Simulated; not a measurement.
# Co2SnSc, r2SCAN: a self-consistent calculation at fixed positions

Program: an electronic-structure code (development build), plane waves with its own PAW datasets. The cell is a crystal's, with a point defect. It was generated, and needn't be a real material.

## Input

Lengths are in Å, energies in eV and positions fractional. Keys for the starting density, mixing and convergence are left out.

```yaml
crystal:
  lattice:
    - [0.052844, 3.242761, 3.068304]
    - [3.07837, 0.067744, 3.053404]
    - [3.12276, 3.272253, 0.023353]
  atoms:
    - { symbol: Co, position: [0.261513, 0.216263, 0.251607] }
    - { symbol: Co, position: [0.692457, 0.728362, 0.796694] }
    - { symbol: Sn, position: [0.435255, 0.519167, 0.506053] }
    - { symbol: Sc, position: [0.017855, 0.016103, 0.997277] }
kpoints:
  mp_grid: { grid: [5, 5, 5], shift: [0.5, 0.5, 0.0] }
magnetization:
  spin_polarized: false
scf:
  occupations: { method: fermi_dirac }
  lower_state_search: "off"
hamiltonian:
  pseudopotentials: { kind: paw }
  xc: r2scan
basis:
  ecutwfc: 500
```

## Result

- Free energy: -18442.6759 eV per cell, -4610.6690 eV per atom (its zero depends on the PAW datasets)
- Energy extrapolated to zero smearing: -18442.6171 eV per cell
- Valence electrons: 59
- k-points at the start of the run: 63
- Spin: not polarised

Electrons near each atom are the smooth valence density's integral over a sphere (radii in Å: Co 1.39, Sn 1.40, Sc 1.40). The spheres may overlap, only waves up to 11 Å⁻¹ are summed, and the values aren't ionic charges.

| Atom | Electrons |
|---|---|
| Co 1 | 16.76 |
| Co 2 | 16.78 |
| Sn 3 | 12.55 |
| Sc 4 | 9.86 |

Long-wave Fourier components of the smooth valence density, as the integral over the cell of the density times exp(-iG·r), in electrons:

| h k l | d, Å | Re | Im |
|---|---|---|---|
| 1 1 1 | 3.648 | -0.95 | -3.62 |
| 0 0 1 | 3.612 | 1.78 | -0.10 |
| 1 0 0 | 3.569 | -7.26 | -5.39 |
| 0 1 0 | 3.547 | -1.01 | 0.55 |
| 1 0 1 | 3.222 | -11.4 | 2.69 |
| 0 1 1 | 3.073 | -10.5 | -2.44 |
| 1 1 0 | 3.049 | -9.63 | -6.95 |
| 1 1 2 | 2.259 | 31.6 | 0.73 |
| 2 1 1 | 2.228 | 28.4 | 8.43 |
| 0 1 -1 | 2.201 | 29.9 | 5.59 |
| 1 -1 0 | 2.190 | 29.5 | 2.30 |
| 1 2 1 | 2.167 | 29.3 | 6.29 |
| 1 0 -1 | 2.162 | 27.9 | 7.50 |
| 2 1 2 | 1.948 | -2.43 | -4.35 |

This state isn't known to be the ground state. Spin polarisation was switched off, and a magnetic state may lie much lower.
